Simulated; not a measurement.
# GdAs, r2SCAN +U: a self-consistent calculation at fixed positions

Program: an electronic-structure code (development build), plane waves with its own PAW datasets. The cell matches entry 9008637 of the Crystallography Open Database, at 1.010 times its volume per atom.

## Input

Lengths are in Å, energies in eV and positions fractional. Keys for the starting density, mixing and convergence are left out.

```yaml
crystal:
  lattice:
    - [0.0, 2.936778, 2.936778]
    - [2.936778, 0.0, 2.936778]
    - [2.936778, 2.936778, 0.0]
  atoms:
    - { symbol: Gd, position: [0.0, 0.0, 0.0] }
    - { symbol: As, position: [0.5, 0.5, 0.5] }
kpoints:
  mp_grid: { grid: [5, 5, 5], shift: [0.0, 0.0, 0.0] }
magnetization:
  spin_polarized: false
scf:
  occupations: { method: gaussian, width: 0.0128 }
hamiltonian:
  pseudopotentials: { kind: paw }
  xc: r2scan
  hubbard:
    projectors: all-electron-ortho-atomic
    sites: [{ species: Gd, l: f, u_eff: 2.73 }]
basis:
  ecutwfc: 500
```

## Result

- Free energy: -14205.2085 eV per cell, -7102.6043 eV per atom (its zero depends on the PAW datasets)
- Energy extrapolated to zero smearing: -14205.2085 eV per cell
- Valence electrons: 33
- k-points at the start of the run: 63 (the crystal's symmetry wasn't imposed)
- Spin: not polarised

Electrons near each atom are the smooth valence density's integral over a sphere (radii in Å: Gd 1.40, As 1.40). The spheres may overlap, only waves up to 11 Å⁻¹ are summed, and the values aren't ionic charges.

| Atom | Electrons |
|---|---|
| Gd 1 | 15.87 |
| As 2 | 14.22 |

Eigenvalues of the Hubbard occupation matrices (for one spin):

- Gd 1 4f: 0.00 0.00 0.01 0.89 0.91 0.98 0.99

Long-wave Fourier components of the smooth valence density, as its integral over the cell times exp(-iG·r), in electrons:

| h k l | d, Å | Re | Im |
|---|---|---|---|
| 0 1 0 | 3.391 | 0.68 | 0.00 |
| 1 0 0 | 3.391 | 0.64 | 0.00 |
| 1 1 1 | 3.391 | 0.64 | 0.00 |
| 0 0 1 | 3.391 | 0.64 | 0.00 |
| 0 1 1 | 2.937 | 20.3 | 0.00 |
| 1 0 1 | 2.937 | 20.3 | 0.00 |
| 1 1 0 | 2.937 | 20.3 | 0.00 |
| 1 2 1 | 2.077 | 14.4 | 0.00 |
| 2 1 1 | 2.077 | 14.4 | 0.00 |
| 0 1 -1 | 2.077 | 14.4 | 0.00 |
| 1 0 -1 | 2.077 | 14.4 | 0.00 |
| 1 1 2 | 2.077 | 14.4 | 0.00 |
| 1 -1 0 | 2.077 | 14.4 | 0.00 |
| 1 2 2 | 1.771 | -0.81 | 0.00 |

This state isn't known to be the ground state.
